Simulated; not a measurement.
# PdF6Ca, Hartree-Fock: a self-consistent calculation at fixed positions

Program: an electronic-structure code (development build), plane waves with its own PAW datasets. The cell is a known structure type with other elements put in, at an estimated volume. It was generated, and needn't be a real material.

## Input

Lengths are in Å, energies in eV and positions fractional. Keys for the starting density, mixing and convergence are left out.

```yaml
crystal:
  lattice:
    - [5.168625, 0.0, 0.0]
    - [-2.584313, 4.476167, 0.0]
    - [-2.584313, 1.492056, 4.859563]
  atoms:
    - { symbol: Pd, position: [0.0, 0.0, 0.0] }
    - { symbol: F, position: [0.245, 0.095, 0.79] }
    - { symbol: F, position: [0.905, 0.36, 0.79] }
    - { symbol: F, position: [0.64, 0.755, 0.79] }
    - { symbol: F, position: [0.755, 0.905, 0.21] }
    - { symbol: F, position: [0.095, 0.64, 0.21] }
    - { symbol: F, position: [0.36, 0.245, 0.21] }
    - { symbol: Ca, position: [0.5, 0.5, 0.5] }
kpoints:
  mp_grid: { grid: [3, 3, 2], shift: [0, 0, 0] }
magnetization:
  spin_polarized: false
scf:
  occupations: { method: gaussian, width: 0.0799 }
hamiltonian:
  pseudopotentials: { kind: paw }
  xc: hf
basis:
  ecutwfc: 420
```

## Result

The hybrid ran on the mesh above. Its free energy and density were then corrected to a 4×4×4 mesh, by adding the change that a PBE run showed between the two meshes.

- Free energy: -13514.7403 eV per cell, -1689.3425 eV per atom (its zero depends on the PAW datasets)
- Valence electrons: 70
- k-points at the start of the run: 10
- Spin: not polarised

Electrons near each atom are the smooth valence density's integral over a sphere (radii in Å: Pd 1.40, F 0.96, Ca 1.40). The spheres may overlap, only waves up to 11 Å⁻¹ are summed, and the values aren't ionic charges.

| Atom | Electrons |
|---|---|
| Pd 1 | 18.27 |
| F 2 | 6.88 |
| F 3 | 6.88 |
| F 4 | 6.88 |
| F 5 | 6.88 |
| F 6 | 6.88 |
| F 7 | 6.88 |
| Ca 8 | 8.51 |

Long-wave Fourier components of the smooth valence density, as its integral over the cell times exp(-iG·r), in electrons:

| h k l | d, Å | Re | Im |
|---|---|---|---|
| 0 0 1 | 4.860 | 16.7 | 0.00 |
| 0 1 0 | 4.279 | 9.39 | 0.00 |
| 1 0 0 | 4.279 | 9.39 | 0.00 |
| 1 -1 -1 | 4.279 | 9.39 | 0.00 |
| 0 1 1 | 3.814 | 24.0 | 0.00 |
| 1 0 -1 | 3.814 | 24.0 | 0.00 |
| 1 -1 0 | 3.814 | 24.0 | 0.00 |
| 0 1 -1 | 2.826 | 13.0 | 0.00 |
| 1 0 1 | 2.826 | 13.0 | 0.00 |
| 1 -1 -2 | 2.826 | 13.0 | 0.00 |
| 1 1 0 | 2.584 | 0.37 | 0.00 |
| 1 -2 -1 | 2.584 | 0.37 | 0.00 |
| 2 -1 -1 | 2.584 | 0.37 | 0.00 |
| 0 1 2 | 2.443 | 4.25 | 0.00 |

This state isn't known to be the ground state.
